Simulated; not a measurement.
# Ge4Pd4, PBE with spin-orbit coupling: a self-consistent calculation at fixed positions

Program: an electronic-structure code (development build), plane waves with its own PAW datasets. The cell is strained, with displaced atoms. It was generated, and needn't be a real material.

## Input

Lengths are in Å, energies in eV and positions fractional. Keys for the starting density, mixing and convergence are left out.

```yaml
crystal:
  lattice:
    - [5.631993, -0.062007, 0.045989]
    - [-0.037331, 3.320886, 0.07223]
    - [0.049783, 0.129873, 6.12342]
  atoms:
    - { symbol: Ge, position: [0.217331, 0.222796, 0.583406] }
    - { symbol: Ge, position: [0.321575, 0.742996, 0.084959] }
    - { symbol: Ge, position: [0.684985, 0.251266, 0.919288] }
    - { symbol: Ge, position: [0.824172, 0.766441, 0.42739] }
    - { symbol: Pd, position: [0.991956, 0.242186, 0.188199] }
    - { symbol: Pd, position: [0.486918, 0.76848, 0.685807] }
    - { symbol: Pd, position: [0.513383, 0.230332, 0.313783] }
    - { symbol: Pd, position: [0.013652, 0.737544, 0.809621] }
kpoints:
  mp_grid: { grid: [3, 5, 3], shift: [0.5, 0.0, 0.0] }
magnetization:
  noncollinear: true
  spin_orbit: true
scf:
  occupations: { method: fermi_dirac }
hamiltonian:
  pseudopotentials: { kind: paw_fr }
  xc: pbe
basis:
  ecutwfc: 420
```

## Result

- Free energy: -45081.5197 eV per cell, -5635.1900 eV per atom (its zero depends on the PAW datasets)
- Energy extrapolated to zero smearing: -45081.4857 eV per cell
- Valence electrons: 128
- k-points at the start of the run: 23
- Spin: spinor wavefunctions, with every site's spin moment under 0.01 μB

Electrons near each atom are the smooth valence density's integral over a sphere (radii in Å: Ge 1.40, Pd 1.40). The spheres may overlap, only waves up to 11 Å⁻¹ are summed, and the values aren't ionic charges.

| Atom | Electrons |
|---|---|
| Ge 1 | 13.63 |
| Ge 2 | 13.34 |
| Ge 3 | 13.33 |
| Ge 4 | 13.43 |
| Pd 5 | 17.74 |
| Pd 6 | 17.91 |
| Pd 7 | 17.84 |
| Pd 8 | 17.74 |

Long-wave Fourier components of the smooth valence density, as its integral over the cell times exp(-iG·r), in electrons:

| h k l | d, Å | Re | Im |
|---|---|---|---|
| 0 0 1 | 6.119 | -0.96 | 0.52 |
| 1 0 0 | 5.630 | -2.16 | -1.37 |
| 1 0 1 | 4.179 | 10.7 | -0.06 |
| 1 0 -1 | 4.108 | 3.17 | 1.34 |
| 0 1 0 | 3.318 | 4.92 | 0.07 |
| 0 0 2 | 3.059 | -12.8 | -1.28 |
| 0 1 1 | 2.971 | -27.9 | -1.59 |
| 1 -1 0 | 2.887 | -5.11 | -2.20 |
| 0 1 -1 | 2.865 | 19.3 | 0.17 |
| 1 1 0 | 2.830 | 1.00 | 1.61 |
| 2 0 0 | 2.815 | 17.5 | 3.49 |
| 1 0 2 | 2.708 | -29.6 | 3.08 |
| 1 0 -2 | 2.669 | 27.3 | -0.57 |
| 1 -1 -1 | 2.641 | -30.9 | 3.90 |

This state isn't known to be the ground state.
